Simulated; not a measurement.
# Si2Cu, a composed functional: a self-consistent calculation at fixed positions

Program: an electronic-structure code (development build), plane waves with its own PAW datasets. The cell is a known structure type with other elements put in, then strained and with its atoms displaced. It was generated, and needn't be a real material.

## Input

Lengths are in Å, energies in eV and positions fractional. Keys for the starting density, mixing and convergence are left out.

```yaml
crystal:
  lattice:
    - [2.814092, -0.012806, 0.019417]
    - [-0.012806, 2.753344, 0.003287]
    - [0.040063, 0.006782, 5.85529]
  atoms:
    - { symbol: Si, position: [0.523223, 0.45771, 0.289943] }
    - { symbol: Si, position: [0.407317, 0.489008, 0.697501] }
    - { symbol: Cu, position: [0.966571, 0.990561, 0.979765] }
kpoints:
  mp_grid: { grid: [6, 6, 3], shift: [0.5, 0.5, 0.0] }
magnetization:
  spin_polarized: false
scf:
  occupations: { method: fermi_dirac }
  lower_state_search: "off"
hamiltonian:
  pseudopotentials: { kind: paw }
  xc: { exchange: r2scan, correlation: pbe }
basis:
  ecutwfc: 500
```

## Result

- Free energy: -7907.4519 eV per cell, -2635.8173 eV per atom (its zero depends on the PAW datasets)
- Energy extrapolated to zero smearing: -7907.4328 eV per cell
- Valence electrons: 27
- k-points at the start of the run: 54
- Spin: not polarised

Electrons near each atom are the smooth valence density's integral over a sphere (radii in Å: Si 1.40, Cu 1.40). The spheres may overlap, only waves up to 11 Å⁻¹ are summed, and the values aren't ionic charges.

| Atom | Electrons |
|---|---|
| Si 1 | 3.29 |
| Si 2 | 3.38 |
| Cu 3 | 18.70 |

Long-wave Fourier components of the smooth valence density, as its integral over the cell times exp(-iG·r), in electrons:

| h k l | d, Å | Re | Im |
|---|---|---|---|
| 0 0 1 | 5.855 | 15.8 | 2.16 |
| 0 0 2 | 2.927 | 12.3 | 3.52 |
| 1 0 0 | 2.814 | 12.3 | 2.60 |
| 0 1 0 | 2.753 | 12.4 | 0.56 |
| 1 0 1 | 2.550 | 13.3 | 4.62 |
| 1 0 -1 | 2.523 | 13.3 | 1.09 |
| 0 1 1 | 2.494 | 13.2 | 2.49 |
| 0 1 -1 | 2.489 | 13.6 | -0.86 |
| 1 0 2 | 2.043 | 10.4 | 5.21 |
| 1 0 -2 | 2.015 | 11.3 | -0.53 |
| 0 1 2 | 2.008 | 10.8 | 3.51 |
| 0 1 -2 | 2.003 | 11.1 | -2.23 |
| 1 -1 0 | 1.977 | 11.1 | 1.70 |
| 1 1 0 | 1.959 | 10.7 | 2.94 |

This state isn't known to be the ground state.
